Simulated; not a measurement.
# SiAg2S4Ba, PBEsol: a self-consistent calculation at fixed positions

Program: an electronic-structure code (development build), plane waves with its own PAW datasets. The cell is a known structure type with other elements put in, then strained and with its atoms displaced. It was generated, and needn't be a real material.

## Input

Lengths are in Å, energies in eV and positions fractional. Keys for the starting density, mixing and convergence are left out.

```yaml
crystal:
  lattice:
    - [-3.359369, 3.404428, 3.932599]
    - [3.400034, -3.360052, 3.929439]
    - [3.341098, 3.341782, -3.894805]
  atoms:
    - { symbol: Si, position: [0.499894, 0.486215, 0.983631] }
    - { symbol: Ag, position: [0.738331, 0.251921, 0.501446] }
    - { symbol: Ag, position: [0.250637, 0.76052, 0.499346] }
    - { symbol: S, position: [0.525055, 0.534248, 0.378754] }
    - { symbol: S, position: [0.467543, 0.834617, 0.982943] }
    - { symbol: S, position: [0.165665, 0.1811, 0.633589] }
    - { symbol: S, position: [0.863112, 0.46641, 0.998352] }
    - { symbol: Ba, position: [0.993037, 0.979945, 0.981449] }
kpoints:
  mp_grid: { grid: [4, 4, 4], shift: [0.0, 0.0, 0.0] }
magnetization:
  spin_polarized: false
scf:
  occupations: { method: fermi_dirac }
  lower_state_search: "off"
hamiltonian:
  pseudopotentials: { kind: paw }
  xc: pbesol
basis:
  ecutwfc: 420
```

## Result

- Free energy: -25075.2345 eV per cell, -3134.4043 eV per atom (its zero depends on the PAW datasets)
- Energy extrapolated to zero smearing: -25075.2338 eV per cell
- Valence electrons: 76
- k-points at the start of the run: 36
- Spin: not polarised

Electrons near each atom are the smooth valence density's integral over a sphere (radii in Å: Si 1.40, Ag 1.40, S 1.32, Ba 1.40). The spheres may overlap, only waves up to 11 Å⁻¹ are summed, and the values aren't ionic charges.

| Atom | Electrons |
|---|---|
| Si 1 | 3.87 |
| Ag 2 | 18.04 |
| Ag 3 | 18.06 |
| S 4 | 5.38 |
| S 5 | 5.40 |
| S 6 | 5.50 |
| S 7 | 5.41 |
| Ba 8 | 7.35 |

Long-wave Fourier components of the smooth valence density, as its integral over the cell times exp(-iG·r), in electrons:

| h k l | d, Å | Re | Im |
|---|---|---|---|
| 1 0 0 | 5.148 | -0.89 | -0.45 |
| 0 1 0 | 5.144 | 0.21 | 0.39 |
| 1 0 -1 | 5.091 | 2.32 | 0.09 |
| 0 1 -1 | 5.091 | -0.56 | 0.45 |
| 1 -1 0 | 4.781 | -21.1 | -1.77 |
| 0 0 1 | 4.755 | -20.8 | 1.78 |
| 1 1 -1 | 3.931 | -28.4 | 0.69 |
| 1 -1 1 | 3.373 | 23.4 | 2.15 |
| 1 -1 -1 | 3.370 | 23.9 | 1.20 |
| 1 1 0 | 3.053 | 28.7 | -7.56 |
| 2 0 -1 | 3.037 | 29.8 | 10.0 |
| 0 2 -1 | 3.035 | 29.8 | 7.30 |
| 1 1 -2 | 3.007 | 28.4 | -8.63 |
| 2 -1 0 | 2.827 | 4.25 | -5.48 |

This state isn't known to be the ground state.
